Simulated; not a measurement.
# SnAuB2Ni3Yb, r2SCAN: a self-consistent calculation at fixed positions

Program: an electronic-structure code (development build), plane waves with its own PAW datasets. The cell is a stack of two films. It was generated, and needn't be a real material.

## Input

Lengths are in Å, energies in eV and positions fractional. Keys for the starting density, mixing and convergence are left out.

```yaml
crystal:
  lattice:
    - [4.194322, 0.001196, -0.005248]
    - [-0.001196, -4.200503, 0.004937]
    - [-0.009742, -0.009165, 7.829206]
  atoms:
    - { symbol: Sn, position: [0.695481, 0.140497, 0.109514] }
    - { symbol: Au, position: [0.183174, 0.146517, 0.339406] }
    - { symbol: B, position: [0.208075, 0.64116, 0.10707] }
    - { symbol: Ni, position: [0.141976, 0.895197, 0.814691], spin: 2.0 }
    - { symbol: Ni, position: [0.0953, 0.393834, 0.586966], spin: -2.0 }
    - { symbol: Ni, position: [0.641023, 0.908606, 0.58834], spin: 2.0 }
    - { symbol: Yb, position: [0.606679, 0.376525, 0.814448], spin: -1.0 }
    - { symbol: B, position: [0.126536, 0.893014, 0.579709] }
kpoints:
  mp_grid: { grid: [4, 4, 3], shift: [0.5, 0.0, 0.0] }
magnetization:
  spin_polarized: true
scf:
  occupations: { method: cold, width: 0.1793 }
hamiltonian:
  pseudopotentials: { kind: paw }
  xc: r2scan
basis:
  ecutwfc: 500
```

## Result

- Free energy: -50851.9079 eV per cell, -6356.4885 eV per atom (its zero depends on the PAW datasets)
- Energy extrapolated to zero smearing: -50851.9085 eV per cell
- Valence electrons: 117
- k-points at the start of the run: 24
- Spin: collinear
- Total spin moment of the cell: about -0.5 μB

Electrons near each atom are the smooth valence density's integral over a sphere (radii in Å: Sn 1.40, Au 1.40, B 1.15, Ni 1.38, Yb 1.40). The spheres may overlap, only waves up to 11 Å⁻¹ are summed, and the values aren't ionic charges. The spin moments are the program's own, from other spheres that don't overlap.

| Atom | Electrons | Spin moment, μB |
|---|---|---|
| Sn 1 | 12.29 | 0.00 |
| Au 2 | 18.06 | 0.00 |
| B 3 | 2.11 | -0.01 |
| Ni 4 | 17.76 | 0.02 |
| Ni 5 | 17.98 | -0.04 |
| Ni 6 | 17.65 | -0.09 |
| Yb 7 | 22.23 | -0.36 |
| B 8 | 3.14 | 0.00 |

Long-wave Fourier components of the smooth valence density, as its integral over the cell times exp(-iG·r), in electrons:

| h k l | d, Å | Re | Im |
|---|---|---|---|
| 0 0 1 | 7.829 | -13.5 | 31.0 |
| 0 1 0 | 4.200 | 15.0 | -22.0 |
| 1 0 0 | 4.194 | 2.03 | -3.80 |
| 0 0 2 | 3.915 | -12.5 | -2.67 |
| 0 1 1 | 3.705 | -12.5 | -10.4 |
| 1 0 -1 | 3.701 | -3.86 | 16.2 |
| 0 1 -1 | 3.698 | 6.70 | 9.79 |
| 1 0 1 | 3.693 | -17.5 | 5.13 |
| 1 -1 0 | 2.969 | -0.58 | -4.05 |
| 1 1 0 | 2.967 | 3.65 | -0.56 |
| 0 1 2 | 2.867 | 4.04 | 4.51 |
| 1 0 -2 | 2.865 | -15.3 | 6.19 |
| 0 1 -2 | 2.860 | -5.90 | 4.96 |
| 1 0 2 | 2.858 | 19.7 | 7.03 |

This state isn't known to be the ground state.
